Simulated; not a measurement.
# Ge2HoAu2, revPBE: a self-consistent calculation at fixed positions

Program: an electronic-structure code (development build), plane waves with its own PAW datasets. The cell is a known structure type with other elements put in, at an estimated volume. It was generated, and needn't be a real material.

## Input

Lengths are in Å, energies in eV and positions fractional. Keys for the starting density, mixing and convergence are left out.

```yaml
crystal:
  lattice:
    - [0.0, 4.34357336, 0.0]
    - [4.34357336, 0.0, 0.0]
    - [2.17178668, 2.17178668, -5.00632048]
  atoms:
    - { symbol: Ge, position: [0.375, 0.375, 0.25] }
    - { symbol: Ge, position: [0.625, 0.625, 0.75] }
    - { symbol: Ho, position: [0.0, 0.0, 0.0] }
    - { symbol: Au, position: [0.75, 0.25, 0.5] }
    - { symbol: Au, position: [0.25, 0.75, 0.5] }
kpoints:
  mp_grid: { grid: [5, 5, 4], shift: [0.5, 0.5, 0.0] }
magnetization:
  spin_polarized: false
scf:
  occupations: { method: fermi_dirac }
  lower_state_search: "off"
hamiltonian:
  pseudopotentials: { kind: paw }
  xc: revpbe
basis:
  ecutwfc: 420
```

## Result

- Free energy: -46243.9778 eV per cell, -9248.7956 eV per atom (its zero depends on the PAW datasets)
- Energy extrapolated to zero smearing: -46243.6250 eV per cell
- Valence electrons: 87
- k-points at the start of the run: 33
- Spin: not polarised

Electrons near each atom are the smooth valence density's integral over a sphere (radii in Å: Ge 1.40, Ho 1.40, Au 1.40). The spheres may overlap, only waves up to 11 Å⁻¹ are summed, and the values aren't ionic charges.

| Atom | Electrons |
|---|---|
| Ge 1 | 13.30 |
| Ge 2 | 13.30 |
| Ho 3 | 18.91 |
| Au 4 | 18.18 |
| Au 5 | 18.18 |

Long-wave Fourier components of the smooth valence density, as its integral over the cell times exp(-iG·r), in electrons:

| h k l | d, Å | Re | Im |
|---|---|---|---|
| 0 0 1 | 5.006 | -14.1 | 0.00 |
| 0 1 0 | 3.985 | 0.24 | 0.00 |
| 0 1 1 | 3.985 | 0.24 | 0.00 |
| 1 0 0 | 3.985 | 0.24 | 0.00 |
| 1 0 1 | 3.985 | 0.24 | 0.00 |
| 1 1 1 | 3.071 | 9.44 | 0.00 |
| 1 -1 0 | 3.071 | 9.44 | 0.00 |
| 0 1 2 | 2.647 | 25.0 | 0.00 |
| 0 1 -1 | 2.647 | 25.0 | 0.00 |
| 1 0 2 | 2.647 | 25.0 | 0.00 |
| 1 0 -1 | 2.647 | 25.0 | 0.00 |
| 1 1 0 | 2.618 | 32.7 | 0.00 |
| 1 1 2 | 2.618 | 32.7 | 0.00 |
| 1 -1 1 | 2.618 | 32.7 | 0.00 |

This state isn't known to be the ground state.
